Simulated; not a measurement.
# H4O4Hg4Br4, PBE: a self-consistent calculation at fixed positions

Program: an electronic-structure code (development build), plane waves with its own PAW datasets. The cell is a known structure type with other elements put in, at an estimated volume. It was generated, and needn't be a real material.

## Input

Lengths are in Å, energies in eV and positions fractional. Keys for the starting density, mixing and convergence are left out.

```yaml
crystal:
  lattice:
    - [7.281303, 0.0, 0.0]
    - [0.0, 4.027599, 0.0]
    - [0.0, 0.0, 9.872838]
  atoms:
    - { symbol: H, position: [0.2985, 0.25, 0.3863] }
    - { symbol: H, position: [0.2015, 0.75, 0.8863] }
    - { symbol: H, position: [0.7985, 0.25, 0.1137] }
    - { symbol: H, position: [0.7015, 0.75, 0.6137] }
    - { symbol: O, position: [0.379, 0.25, 0.4617] }
    - { symbol: O, position: [0.121, 0.75, 0.9617] }
    - { symbol: O, position: [0.879, 0.25, 0.0383] }
    - { symbol: O, position: [0.621, 0.75, 0.5383] }
    - { symbol: Hg, position: [0.1941, 0.25, 0.0832] }
    - { symbol: Hg, position: [0.3059, 0.75, 0.5832] }
    - { symbol: Hg, position: [0.6941, 0.25, 0.4168] }
    - { symbol: Hg, position: [0.8059, 0.75, 0.9168] }
    - { symbol: Br, position: [0.0536, 0.75, 0.32] }
    - { symbol: Br, position: [0.4464, 0.25, 0.82] }
    - { symbol: Br, position: [0.5536, 0.75, 0.18] }
    - { symbol: Br, position: [0.9464, 0.25, 0.68] }
kpoints:
  mp_grid: { grid: [3, 5, 2], shift: [0.5, 0.5, 0.0] }
magnetization:
  spin_polarized: false
scf:
  occupations: { method: fermi_dirac, width: 0.0255 }
  lower_state_search: "off"
hamiltonian:
  pseudopotentials: { kind: paw }
  xc: pbe
basis:
  ecutwfc: 420
```

## Result

- Free energy: -68716.7306 eV per cell, -4294.7957 eV per atom (its zero depends on the PAW datasets)
- Energy extrapolated to zero smearing: -68716.7306 eV per cell
- Valence electrons: 136
- k-points at the start of the run: 12
- Spin: not polarised

Electrons near each atom are the smooth valence density's integral over a sphere (radii in Å: H 0.66, O 0.95, Hg 1.40, Br 1.40). The spheres may overlap, only waves up to 11 Å⁻¹ are summed, and the values aren't ionic charges.

| Atom | Electrons |
|---|---|
| H 1 | 1.11 |
| H 2 | 1.11 |
| H 3 | 1.11 |
| H 4 | 1.11 |
| O 5 | 5.77 |
| O 6 | 5.77 |
| O 7 | 5.77 |
| O 8 | 5.77 |
| Hg 9 | 18.29 |
| Hg 10 | 18.29 |
| Hg 11 | 18.29 |
| Hg 12 | 18.29 |
| Br 13 | 5.95 |
| Br 14 | 5.95 |
| Br 15 | 5.95 |
| Br 16 | 5.95 |

Long-wave Fourier components of the smooth valence density, as its integral over the cell times exp(-iG·r), in electrons:

| h k l | d, Å | Re | Im |
|---|---|---|---|
| 1 0 1 | 5.860 | 28.2 | 0.00 |
| 1 0 -1 | 5.860 | 28.2 | 0.00 |
| 0 0 2 | 4.936 | 39.8 | 0.00 |
| 1 0 2 | 4.086 | -35.8 | 0.00 |
| 1 0 -2 | 4.086 | 35.8 | 0.00 |
| 0 1 1 | 3.729 | -20.9 | 0.00 |
| 0 1 -1 | 3.729 | 20.9 | 0.00 |
| 2 0 0 | 3.641 | -32.5 | 0.00 |
| 2 0 1 | 3.416 | -20.2 | 0.00 |
| 2 0 -1 | 3.416 | 20.2 | 0.00 |
| 1 1 1 | 3.319 | -31.3 | 0.00 |
| 1 1 -1 | 3.319 | -31.3 | 0.00 |
| 1 -1 1 | 3.319 | 31.3 | 0.00 |
| 1 -1 -1 | 3.319 | 31.3 | 0.00 |

This state isn't known to be the ground state.
